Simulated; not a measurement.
# B2S2Ni3, LDA with spin-orbit coupling: a self-consistent calculation at fixed positions

Program: an electronic-structure code (development build), plane waves with its own PAW datasets. The cell is a known structure type with other elements put in, then strained and with its atoms displaced. It was generated, and needn't be a real material.

## Input

Lengths are in Å, energies in eV and positions fractional. Keys for the starting density, mixing and convergence are left out.

```yaml
crystal:
  lattice:
    - [4.835774, 0.002938, 0.000554]
    - [2.370578, 4.229443, 0.006352]
    - [2.369316, 1.396999, 3.987379]
  atoms:
    - { symbol: B, position: [0.498388, 0.49957, 0.502921] }
    - { symbol: S, position: [0.214846, 0.213401, 0.224604] }
    - { symbol: S, position: [0.79274, 0.774357, 0.78756] }
    - { symbol: B, position: [0.992045, 0.998583, 0.001062] }
    - { symbol: Ni, position: [0.004226, 0.504396, 0.496937], spin: 2, spin_axis: [0.48912, 0.2884, 0.82316] }
    - { symbol: Ni, position: [0.50062, 0.00503, 0.491462], spin: 2, spin_axis: [0.48912, 0.2884, 0.82316] }
    - { symbol: Ni, position: [0.507367, 0.49637, 0.001823], spin: 2, spin_axis: [0.48912, 0.2884, 0.82316] }
kpoints:
  mp_grid: { grid: [5, 5, 5], shift: [0.0, 0.0, 0.5] }
magnetization:
  noncollinear: true
  spin_orbit: true
scf:
  occupations: { method: fermi_dirac }
hamiltonian:
  pseudopotentials: { kind: paw_fr }
  xc: lda
basis:
  ecutwfc: 420
```

## Result

- Free energy: -19355.6693 eV per cell, -2765.0956 eV per atom (its zero depends on the PAW datasets)
- Energy extrapolated to zero smearing: -19355.6108 eV per cell
- Valence electrons: 72
- k-points at the start of the run: 125
- Spin: spinor wavefunctions, with every site's spin moment under 0.01 μB

Electrons near each atom are the smooth valence density's integral over a sphere (radii in Å: B 1.15, S 1.32, Ni 1.38). The spheres may overlap, only waves up to 11 Å⁻¹ are summed, and the values aren't ionic charges.

| Atom | Electrons |
|---|---|
| B 1 | 2.16 |
| S 2 | 6.20 |
| S 3 | 6.11 |
| B 4 | 2.19 |
| Ni 5 | 18.80 |
| Ni 6 | 18.74 |
| Ni 7 | 18.74 |

Long-wave Fourier components of the smooth valence density, as its integral over the cell times exp(-iG·r), in electrons:

| h k l | d, Å | Re | Im |
|---|---|---|---|
| 0 1 0 | 3.989 | -13.8 | -0.35 |
| 0 0 1 | 3.985 | -13.7 | -1.33 |
| 1 0 0 | 3.984 | -13.4 | 0.39 |
| 1 1 1 | 3.935 | 41.0 | -0.58 |
| 0 1 1 | 3.449 | -17.3 | -0.64 |
| 1 1 0 | 3.438 | -17.1 | 0.98 |
| 1 0 1 | 3.436 | -17.1 | 2.07 |
| 1 -1 0 | 2.446 | -7.30 | -1.37 |
| 1 0 -1 | 2.446 | -7.26 | 0.40 |
| 0 1 -1 | 2.443 | -7.23 | 0.35 |
| 1 2 1 | 2.424 | -8.31 | 0.82 |
| 1 1 2 | 2.422 | -8.33 | -1.38 |
| 2 1 1 | 2.418 | -8.45 | 0.04 |
| 1 -1 -1 | 2.087 | 32.7 | -1.09 |

This state isn't known to be the ground state.
